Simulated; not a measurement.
# Pd2F8Ag4, PBE: a self-consistent calculation at fixed positions

Program: an electronic-structure code (development build), plane waves with its own PAW datasets. The cell is a known structure type with other elements put in, then strained and with its atoms displaced. It was generated, and needn't be a real material.

## Input

Lengths are in Å, energies in eV and positions fractional. Keys for the starting density, mixing and convergence are left out.

```yaml
crystal:
  lattice:
    - [3.171463, -0.014519, -0.031269]
    - [-0.041642, 9.160993, -0.043554]
    - [-0.290342, -0.024978, 5.386012]
  atoms:
    - { symbol: Pd, position: [0.044837, 8.0e-06, 0.009852] }
    - { symbol: Pd, position: [0.047176, 0.490751, 0.52822] }
    - { symbol: F, position: [0.584136, 0.42151, 0.213469] }
    - { symbol: F, position: [0.43002, 0.935004, 0.220092] }
    - { symbol: F, position: [0.448443, 0.563351, 0.747193] }
    - { symbol: F, position: [0.659462, 0.043203, 0.75364] }
    - { symbol: Ag, position: [0.480347, 0.189882, 0.391131] }
    - { symbol: Ag, position: [0.522879, 0.640063, 0.11761] }
    - { symbol: Ag, position: [0.50469, 0.818993, 0.60689] }
    - { symbol: Ag, position: [0.482316, 0.334291, 0.911691] }
    - { symbol: F, position: [0.036835, 0.187925, 0.110174] }
    - { symbol: F, position: [0.011781, 0.696456, 0.369866] }
    - { symbol: F, position: [0.952304, 0.800143, 0.832581] }
    - { symbol: F, position: [0.998062, 0.322075, 0.68061] }
kpoints:
  mp_grid: { grid: [6, 2, 4], shift: [0.5, 0.0, 0.0] }
magnetization:
  spin_polarized: false
scf:
  occupations: { method: fermi_dirac }
  lower_state_search: "off"
hamiltonian:
  pseudopotentials: { kind: paw }
  xc: pbe
basis:
  ecutwfc: 420
```

## Result

- Free energy: -50754.9250 eV per cell, -3625.3518 eV per atom (its zero depends on the PAW datasets)
- Energy extrapolated to zero smearing: -50754.8874 eV per cell
- Valence electrons: 168
- k-points at the start of the run: 24
- Spin: not polarised

Electrons near each atom are the smooth valence density's integral over a sphere (radii in Å: Pd 1.40, F 0.96, Ag 1.40). The spheres may overlap, only waves up to 11 Å⁻¹ are summed, and the values aren't ionic charges.

| Atom | Electrons |
|---|---|
| Pd 1 | 18.68 |
| Pd 2 | 18.18 |
| F 3 | 6.86 |
| F 4 | 6.87 |
| F 5 | 6.85 |
| F 6 | 6.80 |
| Ag 7 | 18.13 |
| Ag 8 | 18.29 |
| Ag 9 | 18.56 |
| Ag 10 | 18.90 |
| F 11 | 6.88 |
| F 12 | 6.77 |
| F 13 | 6.85 |
| F 14 | 6.94 |

Long-wave Fourier components of the smooth valence density, as its integral over the cell times exp(-iG·r), in electrons:

| h k l | d, Å | Re | Im |
|---|---|---|---|
| 0 1 0 | 9.160 | -6.30 | -2.22 |
| 0 0 1 | 5.383 | 4.48 | 2.11 |
| 0 1 -1 | 4.661 | 14.0 | -3.83 |
| 0 1 1 | 4.621 | 7.33 | -6.32 |
| 0 2 0 | 4.580 | -3.81 | 3.56 |
| 0 2 -1 | 3.505 | 32.9 | -2.28 |
| 0 2 1 | 3.472 | -16.6 | -0.15 |
| 1 0 0 | 3.165 | -25.7 | -4.27 |
| 0 3 0 | 3.054 | 3.90 | 3.84 |
| 1 -1 0 | 3.001 | 8.21 | 0.79 |
| 1 1 0 | 2.983 | 2.66 | 1.05 |
| 1 0 -1 | 2.808 | 2.35 | -4.74 |
| 0 0 2 | 2.691 | 6.92 | -9.57 |
| 1 -1 -1 | 2.687 | 60.1 | -3.91 |

This state isn't known to be the ground state.
